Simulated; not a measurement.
# ZrP2, a composed functional: a self-consistent calculation at fixed positions

Program: an electronic-structure code (development build), plane waves with its own PAW datasets. The cell is a crystal's, with a point defect. It was generated, and needn't be a real material.

## Input

Lengths are in Å, energies in eV and positions fractional. Keys for the starting density, mixing and convergence are left out.

```yaml
crystal:
  lattice:
    - [-2.58306, -0.007943, 2.546118]
    - [2.623202, -0.027615, 2.58626]
    - [-0.019672, 5.192337, -0.035558]
  atoms:
    - { symbol: Zr, position: [0.369821, 0.512716, 0.478734] }
    - { symbol: P, position: [0.98551, 0.962038, 0.496136] }
    - { symbol: P, position: [0.525713, 0.476028, 0.011065] }
kpoints:
  mp_grid: { grid: [5, 5, 4], shift: [0.5, 0.0, 0.0] }
magnetization:
  spin_polarized: false
scf:
  occupations: { method: fermi_dirac, width: 0.0377 }
  lower_state_search: "off"
hamiltonian:
  pseudopotentials: { kind: paw }
  xc: { exchange: pbe, correlation: lyp }
basis:
  ecutwfc: 420
```

## Result

- Free energy: -5695.1482 eV per cell, -1898.3827 eV per atom (its zero depends on the PAW datasets)
- Energy extrapolated to zero smearing: -5695.1420 eV per cell
- Valence electrons: 22
- k-points at the start of the run: 51
- Spin: not polarised

Electrons near each atom are the smooth valence density's integral over a sphere (radii in Å: Zr 1.40, P 1.39). The spheres may overlap, only waves up to 11 Å⁻¹ are summed, and the values aren't ionic charges.

| Atom | Electrons |
|---|---|
| Zr 1 | 10.38 |
| P 2 | 4.90 |
| P 3 | 4.15 |

Long-wave Fourier components of the smooth valence density, as its integral over the cell times exp(-iG·r), in electrons:

| h k l | d, Å | Re | Im |
|---|---|---|---|
| 0 0 1 | 5.192 | -9.12 | -1.57 |
| 0 1 0 | 3.683 | -7.18 | 0.86 |
| 1 0 0 | 3.627 | -4.79 | -4.71 |
| 0 1 -1 | 3.026 | 2.31 | -2.10 |
| 0 1 1 | 2.983 | 2.44 | -0.30 |
| 1 0 -1 | 2.979 | 1.05 | 3.78 |
| 1 0 1 | 2.967 | -0.08 | 5.04 |
| 1 -1 0 | 2.603 | 5.47 | 3.16 |
| 0 0 2 | 2.596 | 7.15 | 1.22 |
| 1 1 0 | 2.566 | 6.00 | 3.61 |
| 1 -1 1 | 2.334 | -2.18 | -3.73 |
| 1 -1 -1 | 2.320 | -2.98 | -2.76 |
| 1 1 -1 | 2.313 | -3.42 | -2.48 |
| 1 1 1 | 2.288 | -2.59 | -3.46 |

This state isn't known to be the ground state.
